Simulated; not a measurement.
# O2S2La2Cu2, PBE +U with spin-orbit coupling: a self-consistent calculation at fixed positions

Program: an electronic-structure code (development build), plane waves with its own PAW datasets. The cell is strained, with displaced atoms. It was generated, and needn't be a real material.

## Input

Lengths are in Å, energies in eV and positions fractional. Keys for the starting density, mixing and convergence are left out.

```yaml
crystal:
  lattice:
    - [3.910727, -0.058181, 0.03103]
    - [-0.058181, 3.944176, -0.097557]
    - [0.066137, -0.207928, 8.368233]
  atoms:
    - { symbol: O, position: [0.245579, 0.724705, 0.003546] }
    - { symbol: O, position: [0.75535, 0.253355, 0.99119] }
    - { symbol: S, position: [0.236741, 0.266646, 0.660019] }
    - { symbol: S, position: [0.761681, 0.741291, 0.331084] }
    - { symbol: La, position: [0.238644, 0.247063, 0.149462] }
    - { symbol: La, position: [0.751806, 0.747313, 0.853019] }
    - { symbol: Cu, position: [0.241266, 0.73636, 0.495189], spin: 1, spin_axis: [0.0079, -0.02484, 0.99966] }
    - { symbol: Cu, position: [0.744967, 0.241936, 0.498815], spin: 1, spin_axis: [0.0079, -0.02484, 0.99966] }
kpoints:
  mp_grid: { grid: [5, 5, 2], shift: [0.0, 0.5, 0.5] }
magnetization:
  noncollinear: true
  spin_orbit: true
scf:
  occupations: { method: fermi_dirac }
hamiltonian:
  pseudopotentials: { kind: paw_fr }
  xc: pbe
  hubbard:
    projectors: all-electron-ortho-atomic
    sites: [{ species: Cu, l: d, u_eff: 5.01 }]
basis:
  ecutwfc: 420
```

## Result

- Free energy: -28711.1559 eV per cell, -3588.8945 eV per atom (its zero depends on the PAW datasets)
- Energy extrapolated to zero smearing: -28711.1559 eV per cell
- Valence electrons: 84
- k-points at the start of the run: 50
- Spin: spinor wavefunctions, with every site's spin moment under 0.01 μB

Electrons near each atom are the smooth valence density's integral over a sphere (radii in Å: O 0.95, S 1.32, La 1.40, Cu 1.40). The spheres may overlap, only waves up to 11 Å⁻¹ are summed, and the values aren't ionic charges.

| Atom | Electrons |
|---|---|
| O 1 | 5.75 |
| O 2 | 5.76 |
| S 3 | 5.47 |
| S 4 | 5.48 |
| La 5 | 8.34 |
| La 6 | 8.38 |
| Cu 7 | 18.71 |
| Cu 8 | 18.71 |

Eigenvalues of the Hubbard occupation matrices (spin and orbital together):

- Cu 7 3d: 0.98 0.98 0.98 0.98 0.98 0.98 0.99 0.99 0.99 0.99
- Cu 8 3d: 0.98 0.98 0.98 0.98 0.98 0.98 0.99 0.99 0.99 0.99

Long-wave Fourier components of the smooth valence density, as the integral over the cell of the density times exp(-iG·r), in electrons:

| h k l | d, Å | Re | Im |
|---|---|---|---|
| 0 0 1 | 8.360 | -19.1 | -0.73 |
| 0 0 2 | 4.180 | 35.9 | 1.43 |
| 0 1 0 | 3.939 | -2.12 | -0.08 |
| 1 0 0 | 3.909 | 1.78 | 0.04 |
| 0 1 -1 | 3.633 | 1.80 | 0.48 |
| 1 0 1 | 3.561 | -3.36 | -0.04 |
| 1 0 -1 | 3.521 | 3.16 | 0.46 |
| 0 1 1 | 3.498 | -1.79 | -0.03 |
| 0 1 -2 | 2.940 | 10.8 | -0.18 |
| 1 0 2 | 2.876 | -11.2 | -0.31 |
| 1 0 -2 | 2.834 | 11.5 | 0.07 |
| 1 -1 0 | 2.816 | -25.2 | 1.57 |
| 0 1 2 | 2.799 | -11.9 | -0.28 |
| 0 0 3 | 2.787 | -21.7 | -0.62 |

This state isn't known to be the ground state.
